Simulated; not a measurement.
# BaThO3, r2SCAN0: a self-consistent calculation at fixed positions

Program: an electronic-structure code (development build), plane waves with its own PAW datasets. The cell is strained, with displaced atoms. It was generated, and needn't be a real material.

## Input

Lengths are in Å, energies in eV and positions fractional. Keys for the starting density, mixing and convergence are left out.

```yaml
crystal:
  lattice:
    - [4.48505, -0.080557, 0.028565]
    - [-0.080557, 4.422516, -0.066133]
    - [0.028565, -0.066133, 4.652932]
  atoms:
    - { symbol: Ba, position: [0.005061, 0.976713, 0.002836] }
    - { symbol: Th, position: [0.477246, 0.525591, 0.480677] }
    - { symbol: O, position: [0.542542, 0.459614, 0.999008] }
    - { symbol: O, position: [0.015081, 0.553471, 0.499999] }
    - { symbol: O, position: [0.430799, 0.02046, 0.486807] }
kpoints:
  mp_grid: { grid: [3, 3, 2], shift: [0, 0, 0] }
magnetization:
  spin_polarized: false
scf:
  occupations: { method: fermi_dirac }
hamiltonian:
  pseudopotentials: { kind: paw }
  xc: r2scan0
basis:
  ecutwfc: 500
```

## Result

The hybrid ran on the mesh above. Its free energy and density were then corrected to a 4×4×4 mesh, by adding the change that an r2SCAN run showed between the two meshes.

- Free energy: -20919.6800 eV per cell, -4183.9360 eV per atom (its zero depends on the PAW datasets)
- Valence electrons: 40
- k-points at the start of the run: 10
- Spin: not polarised

Electrons near each atom are the smooth valence density's integral over a sphere (radii in Å: Ba 1.40, Th 1.40, O 0.95). The spheres may overlap, only waves up to 11 Å⁻¹ are summed, and the values aren't ionic charges.

| Atom | Electrons |
|---|---|
| Ba 1 | 7.28 |
| Th 2 | 8.88 |
| O 3 | 5.71 |
| O 4 | 5.81 |
| O 5 | 5.80 |

Long-wave Fourier components of the smooth valence density, as its integral over the cell times exp(-iG·r), in electrons:

| h k l | d, Å | Re | Im |
|---|---|---|---|
| 0 0 1 | 4.651 | -6.67 | -1.40 |
| 1 0 0 | 4.483 | -5.91 | -2.55 |
| 0 1 0 | 4.419 | -6.15 | 1.63 |
| 0 1 -1 | 3.251 | 3.31 | -2.42 |
| 1 0 1 | 3.247 | 2.93 | 5.15 |
| 1 0 -1 | 3.209 | 3.33 | 3.48 |
| 1 -1 0 | 3.205 | 3.39 | -5.55 |
| 0 1 1 | 3.159 | 3.12 | -2.30 |
| 1 1 0 | 3.092 | 3.66 | 0.80 |
| 1 -1 1 | 2.676 | 11.1 | -0.31 |
| 1 -1 -1 | 2.604 | 11.0 | -0.10 |
| 1 1 -1 | 2.589 | 11.6 | -0.16 |
| 1 1 1 | 2.561 | 11.2 | -0.23 |
| 0 0 2 | 2.326 | 14.9 | 1.07 |

This state isn't known to be the ground state.
